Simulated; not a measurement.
# Ir4Gd2, a composed functional: a self-consistent calculation at fixed positions

Program: an electronic-structure code (development build), plane waves with its own PAW datasets. The cell is a known structure type with other elements put in, then strained and with its atoms displaced. It was generated, and needn't be a real material.

## Input

Lengths are in Å, energies in eV and positions fractional. Keys for the starting density, mixing and convergence are left out.

```yaml
crystal:
  lattice:
    - [-0.024895, 3.931697, 3.886822]
    - [3.871939, -0.026357, 3.888284]
    - [3.845044, 3.906263, 0.000538]
  atoms:
    - { symbol: Ir, position: [0.650269, 0.608084, 0.651476] }
    - { symbol: Ir, position: [0.122184, 0.61996, 0.636517] }
    - { symbol: Ir, position: [0.634174, 0.628566, 0.121847] }
    - { symbol: Ir, position: [0.62447, 0.106003, 0.621589] }
    - { symbol: Gd, position: [0.996065, 0.995599, 0.028897] }
    - { symbol: Gd, position: [0.244014, 0.222875, 0.224588] }
kpoints:
  mp_grid: { grid: [4, 4, 4], shift: [0.5, 0.0, 0.0] }
magnetization:
  spin_polarized: false
scf:
  occupations: { method: gaussian, width: 0.2768 }
  lower_state_search: "off"
hamiltonian:
  pseudopotentials: { kind: paw }
  xc:
    exchange: { pbe: { weight: 1.0, kappa: 0.453, mu: 0.2285 } }
    correlation: pbe
basis:
  ecutwfc: 420
```

## Result

- Free energy: -66357.2472 eV per cell, -11059.5412 eV per atom (its zero depends on the PAW datasets)
- Energy extrapolated to zero smearing: -66356.2794 eV per cell
- Valence electrons: 104
- k-points at the start of the run: 32
- Spin: not polarised

Electrons near each atom are the smooth valence density's integral over a sphere (radii in Å: Ir 1.40, Gd 1.40). The spheres may overlap, only waves up to 11 Å⁻¹ are summed, and the values aren't ionic charges.

| Atom | Electrons |
|---|---|
| Ir 1 | 15.95 |
| Ir 2 | 15.93 |
| Ir 3 | 15.95 |
| Ir 4 | 15.94 |
| Gd 5 | 15.89 |
| Gd 6 | 15.89 |

Long-wave Fourier components of the smooth valence density, as its integral over the cell times exp(-iG·r), in electrons:

| h k l | d, Å | Re | Im |
|---|---|---|---|
| 0 1 0 | 4.520 | -2.64 | 5.63 |
| 1 0 0 | 4.518 | -2.19 | 7.39 |
| 1 1 1 | 4.480 | -7.58 | -10.4 |
| 0 0 1 | 4.479 | -0.67 | 4.74 |
| 1 0 1 | 3.932 | -2.39 | -3.89 |
| 1 1 0 | 3.887 | -3.46 | -2.02 |
| 0 1 1 | 3.871 | -2.37 | -6.15 |
| 1 -1 0 | 2.777 | 19.1 | -2.84 |
| 0 1 -1 | 2.765 | 18.8 | 5.02 |
| 2 1 1 | 2.764 | 19.0 | 6.55 |
| 1 2 1 | 2.744 | 18.1 | 1.99 |
| 1 0 -1 | 2.742 | 19.0 | 0.60 |
| 1 1 2 | 2.740 | 17.9 | 6.34 |
| 1 -1 1 | 2.374 | 20.6 | -19.7 |

This state isn't known to be the ground state.
